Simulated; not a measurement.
# DyO6ReBa2, BLYP +U: a self-consistent calculation at fixed positions

Program: an electronic-structure code (development build), plane waves with its own PAW datasets. The cell matches entry 1534224 of the Crystallography Open Database, at 0.987 times its volume per atom.

## Input

Lengths are in Å, energies in eV and positions fractional. Keys for the starting density, mixing and convergence are left out.

```yaml
crystal:
  lattice:
    - [0.0, 4.17726799, 4.17726799]
    - [4.17726799, 0.0, 4.17726799]
    - [4.17726799, 4.17726799, 0.0]
  atoms:
    - { symbol: Dy, position: [0.5, 0.5, 0.5], spin: 5.0 }
    - { symbol: O, position: [0.75, 0.25, 0.25], spin: 0.0 }
    - { symbol: O, position: [0.25, 0.75, 0.25], spin: 0.0 }
    - { symbol: O, position: [0.25, 0.75, 0.75], spin: 0.0 }
    - { symbol: O, position: [0.75, 0.25, 0.75], spin: 0.0 }
    - { symbol: O, position: [0.25, 0.25, 0.75], spin: 0.0 }
    - { symbol: O, position: [0.75, 0.75, 0.25], spin: 0.0 }
    - { symbol: Re, position: [0.0, 0.0, 0.0], spin: -2.0 }
    - { symbol: Ba, position: [0.25, 0.25, 0.25], spin: 0.0 }
    - { symbol: Ba, position: [0.75, 0.75, 0.75], spin: 0.0 }
kpoints:
  mp_grid: { grid: [4, 4, 4], shift: [0.0, 0.0, 0.0] }
magnetization:
  spin_polarized: true
scf:
  occupations: { method: fermi_dirac, width: 0.0418 }
hamiltonian:
  pseudopotentials: { kind: paw }
  xc: blyp
  hubbard:
    projectors: all-electron-ortho-atomic
    sites:
      - { species: Dy, l: f, u: 6.44, j: 0.61 }
      - { species: Re, l: d, u: 1.89, j: 0.82 }
basis:
  ecutwfc: 420
```

## Result

- Free energy: -36881.8314 eV per cell, -3688.1831 eV per atom (its zero depends on the PAW datasets)
- Energy extrapolated to zero smearing: -36881.8208 eV per cell
- Valence electrons: 91
- k-points at the start of the run: 36 (the crystal's symmetry wasn't imposed)
- Spin: collinear
- Total spin moment of the cell: about 3.0 μB

Electrons near each atom are the smooth valence density's integral over a sphere (radii in Å: Dy 1.40, O 0.95, Re 1.40, Ba 1.40). The spheres may overlap, only waves up to 11 Å⁻¹ are summed, and the values aren't ionic charges. The spin moments are the program's own, from other spheres that don't overlap.

| Atom | Electrons | Spin moment, μB |
|---|---|---|
| Dy 1 | 18.58 | 4.83 |
| O 2 | 5.72 | -0.03 |
| O 3 | 5.72 | -0.03 |
| O 4 | 5.72 | -0.03 |
| O 5 | 5.72 | -0.03 |
| O 6 | 5.72 | -0.03 |
| O 7 | 5.72 | -0.03 |
| Re 8 | 13.59 | -1.06 |
| Ba 9 | 7.37 | -0.01 |
| Ba 10 | 7.37 | -0.01 |

Long-wave Fourier components of the smooth valence density, as its integral over the cell times exp(-iG·r), in electrons:

| h k l | d, Å | Re | Im |
|---|---|---|---|
| 0 0 1 | 4.824 | -4.82 | 0.00 |
| 0 1 0 | 4.824 | -4.82 | 0.00 |
| 1 0 0 | 4.824 | -4.82 | 0.00 |
| 1 1 1 | 4.824 | -4.82 | 0.00 |
| 0 1 1 | 4.177 | 25.3 | 0.00 |
| 1 0 1 | 4.177 | 25.3 | 0.00 |
| 1 1 0 | 4.177 | 25.3 | 0.00 |
| 0 1 -1 | 2.954 | 18.0 | 0.00 |
| 1 0 -1 | 2.954 | 18.0 | 0.00 |
| 1 1 2 | 2.954 | 18.0 | 0.00 |
| 1 2 1 | 2.954 | 18.0 | 0.00 |
| 1 -1 0 | 2.954 | 18.0 | 0.00 |
| 2 1 1 | 2.954 | 18.0 | 0.00 |
| 0 1 2 | 2.519 | -4.38 | 0.00 |

This state isn't known to be the ground state. An open f shell has many self-consistent states, and a run often ends in a higher one.
